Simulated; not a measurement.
# Ga2H2Sr, r2SCAN: a self-consistent calculation at fixed positions

Program: an electronic-structure code (development build), plane waves with its own PAW datasets. The cell matches entry 4123997 of the Crystallography Open Database, at 1.025 times its volume per atom.

## Input

Lengths are in Å, energies in eV and positions fractional. Keys for the starting density, mixing and convergence are left out.

```yaml
crystal:
  lattice:
    - [2.215023, 3.83653, 0.0]
    - [-2.215023, 3.83653, 0.0]
    - [0.0, 0.0, 4.738411]
  atoms:
    - { symbol: Ga, position: [0.3333, 0.3334, 0.4656] }
    - { symbol: Ga, position: [0.6667, 0.6666, 0.5344] }
    - { symbol: H, position: [0.3333, 0.3334, 0.1067] }
    - { symbol: H, position: [0.6667, 0.6666, 0.8933] }
    - { symbol: Sr, position: [0.0, 0.0, 0.0] }
kpoints:
  mp_grid: { grid: [5, 5, 4], shift: [0.0, 0.0, 0.5] }
magnetization:
  spin_polarized: false
scf:
  occupations: { method: fermi_dirac, width: 0.0193 }
  lower_state_search: "off"
hamiltonian:
  pseudopotentials: { kind: paw }
  xc: r2scan
basis:
  ecutwfc: 500
```

## Result

- Free energy: -11170.0600 eV per cell, -2234.0120 eV per atom (its zero depends on the PAW datasets)
- Energy extrapolated to zero smearing: -11170.0595 eV per cell
- Valence electrons: 38
- k-points at the start of the run: 30
- Spin: not polarised

Electrons near each atom are the smooth valence density's integral over a sphere (radii in Å: Ga 1.40, H 0.66, Sr 1.40). The spheres may overlap, only waves up to 11 Å⁻¹ are summed, and the values aren't ionic charges.

| Atom | Electrons |
|---|---|
| Ga 1 | 12.22 |
| Ga 2 | 12.22 |
| H 3 | 0.67 |
| H 4 | 0.67 |
| Sr 5 | 7.98 |

Long-wave Fourier components of the smooth valence density, as its integral over the cell times exp(-iG·r), in electrons:

| h k l | d, Å | Re | Im |
|---|---|---|---|
| 0 0 1 | 4.738 | -13.4 | 0.00 |
| 0 1 0 | 3.837 | -5.22 | 0.00 |
| 1 0 0 | 3.837 | -5.21 | 0.00 |
| 1 1 0 | 3.837 | -5.21 | 0.00 |
| 0 1 1 | 2.982 | 8.72 | 0.00 |
| 0 1 -1 | 2.982 | 17.0 | 0.00 |
| 1 0 1 | 2.982 | 8.71 | 0.00 |
| 1 0 -1 | 2.982 | 17.0 | 0.00 |
| 1 1 1 | 2.982 | 17.0 | 0.00 |
| 1 1 -1 | 2.982 | 8.71 | 0.00 |
| 0 0 2 | 2.369 | 18.0 | 0.00 |
| 1 -1 0 | 2.215 | 18.8 | 0.00 |
| 1 2 0 | 2.215 | 18.8 | 0.00 |
| 2 1 0 | 2.215 | 18.8 | 0.00 |

This state isn't known to be the ground state.
